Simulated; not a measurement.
# O6NiMoK2, PBE: a self-consistent calculation at fixed positions

Program: an electronic-structure code (development build), plane waves with its own PAW datasets. The cell is disordered. It was generated, and needn't be a real material.

## Input

Lengths are in Å, energies in eV and positions fractional. Keys for the starting density, mixing and convergence are left out.

```yaml
crystal:
  lattice:
    - [5.283688, 0.225823, -1.003359]
    - [0.107283, 5.05228, 0.33312]
    - [0.079011, -0.24845, 5.331871]
  atoms:
    - { symbol: O, position: [0.667798, 0.119696, 0.878205] }
    - { symbol: O, position: [0.921111, 0.629481, 0.302413] }
    - { symbol: Ni, position: [0.26081, 0.562611, 0.553574] }
    - { symbol: Mo, position: [0.586786, 0.372651, 0.205112] }
    - { symbol: K, position: [0.107949, 0.084, 0.275108] }
    - { symbol: K, position: [0.79071, 0.647668, 0.757648] }
    - { symbol: O, position: [0.872295, 0.133048, 0.655634] }
    - { symbol: O, position: [0.462707, 0.841303, 0.017148] }
    - { symbol: O, position: [0.497636, 0.774844, 0.338726] }
    - { symbol: O, position: [0.225152, 0.431737, 0.928522] }
kpoints:
  mp_grid: { grid: [4, 4, 4], shift: [0.5, 0.5, 0.0] }
magnetization:
  spin_polarized: false
scf:
  occupations: { method: fermi_dirac }
  lower_state_search: "off"
hamiltonian:
  pseudopotentials: { kind: paw }
  xc: pbe
basis:
  ecutwfc: 420
```

## Result

- Free energy: -17261.4313 eV per cell, -1726.1431 eV per atom (its zero depends on the PAW datasets)
- Energy extrapolated to zero smearing: -17261.3078 eV per cell
- Valence electrons: 86
- k-points at the start of the run: 32
- Spin: not polarised

Electrons near each atom are the smooth valence density's integral over a sphere (radii in Å: O 0.95, Ni 1.38, Mo 1.40, K 1.40). The spheres may overlap, only waves up to 11 Å⁻¹ are summed, and the values aren't ionic charges.

| Atom | Electrons |
|---|---|
| O 1 | 5.37 |
| O 2 | 5.47 |
| Ni 3 | 17.23 |
| Mo 4 | 12.10 |
| K 5 | 7.97 |
| K 6 | 7.99 |
| O 7 | 5.35 |
| O 8 | 5.33 |
| O 9 | 5.45 |
| O 10 | 5.43 |

Long-wave Fourier components of the smooth valence density, as its integral over the cell times exp(-iG·r), in electrons:

| h k l | d, Å | Re | Im |
|---|---|---|---|
| 1 0 0 | 5.293 | -6.93 | -3.43 |
| 0 0 1 | 5.255 | -6.35 | -4.82 |
| 0 1 0 | 5.056 | -17.9 | 4.31 |
| 1 0 -1 | 4.105 | -6.68 | 4.80 |
| 1 1 0 | 3.760 | 8.14 | 8.51 |
| 0 1 1 | 3.697 | 8.47 | -9.74 |
| 0 1 -1 | 3.592 | 11.5 | -6.73 |
| 1 -1 0 | 3.560 | -2.26 | 13.9 |
| 1 0 1 | 3.441 | -9.57 | 16.1 |
| 1 1 -1 | 3.219 | 4.49 | -2.06 |
| 1 -1 -1 | 3.156 | 14.7 | -4.48 |
| 1 1 1 | 2.919 | -19.5 | -9.51 |
| 1 -1 1 | 2.775 | -13.7 | -14.6 |
| 2 0 0 | 2.647 | -8.90 | -1.60 |

This state isn't known to be the ground state.
